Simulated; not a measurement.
# BMg2O4, PBE: a self-consistent calculation at fixed positions

Program: an electronic-structure code (development build), plane waves with its own PAW datasets. The cell is a known structure type with other elements put in, at an estimated volume. It was generated, and needn't be a real material.

## Input

Lengths are in Å, energies in eV and positions fractional. Keys for the starting density, mixing and convergence are left out.

```yaml
crystal:
  lattice:
    - [0.0, 3.370369, 0.0]
    - [3.370369, 0.0, 0.0]
    - [1.685185, 1.685185, -5.017145]
  atoms:
    - { symbol: B, position: [0.0, 0.0, 0.0] }
    - { symbol: Mg, position: [0.374, 0.374, 0.252] }
    - { symbol: Mg, position: [0.626, 0.626, 0.748] }
    - { symbol: O, position: [0.5, 0.0, 0.0] }
    - { symbol: O, position: [0.0, 0.5, 0.0] }
    - { symbol: O, position: [0.1647, 0.1647, 0.6706] }
    - { symbol: O, position: [0.8353, 0.8353, 0.3294] }
kpoints:
  mp_grid: { grid: [6, 6, 4], shift: [0.5, 0.5, 0.0] }
magnetization:
  spin_polarized: false
scf:
  occupations: { method: fermi_dirac }
  lower_state_search: "off"
hamiltonian:
  pseudopotentials: { kind: paw }
  xc: pbe
basis:
  ecutwfc: 420
```

## Result

- Free energy: -6274.6045 eV per cell, -896.3721 eV per atom (its zero depends on the PAW datasets)
- Energy extrapolated to zero smearing: -6274.5533 eV per cell
- Valence electrons: 47
- k-points at the start of the run: 45
- Spin: not polarised

Electrons near each atom are the smooth valence density's integral over a sphere (radii in Å: B 1.15, Mg 1.40, O 0.95). The spheres may overlap, only waves up to 11 Å⁻¹ are summed, and the values aren't ionic charges.

| Atom | Electrons |
|---|---|
| B 1 | 3.81 |
| Mg 2 | 9.57 |
| Mg 3 | 9.57 |
| O 4 | 5.90 |
| O 5 | 5.90 |
| O 6 | 5.69 |
| O 7 | 5.69 |

Long-wave Fourier components of the smooth valence density, as its integral over the cell times exp(-iG·r), in electrons:

| h k l | d, Å | Re | Im |
|---|---|---|---|
| 0 0 1 | 5.017 | 7.50 | 0.00 |
| 0 1 0 | 3.195 | -4.24 | 0.00 |
| 0 1 1 | 3.195 | -4.24 | 0.00 |
| 1 0 0 | 3.195 | -4.24 | 0.00 |
| 1 0 1 | 3.195 | -4.24 | 0.00 |
| 0 0 2 | 2.509 | -8.55 | 0.00 |
| 1 1 1 | 2.383 | 13.3 | 0.00 |
| 1 -1 0 | 2.383 | 13.3 | 0.00 |
| 0 1 2 | 2.374 | 2.32 | 0.00 |
| 0 1 -1 | 2.374 | 2.32 | 0.00 |
| 1 0 -1 | 2.374 | 2.32 | 0.00 |
| 1 0 2 | 2.374 | 2.32 | 0.00 |
| 1 1 0 | 2.153 | -9.56 | 0.00 |
| 1 1 2 | 2.153 | -9.56 | 0.00 |

This state isn't known to be the ground state.
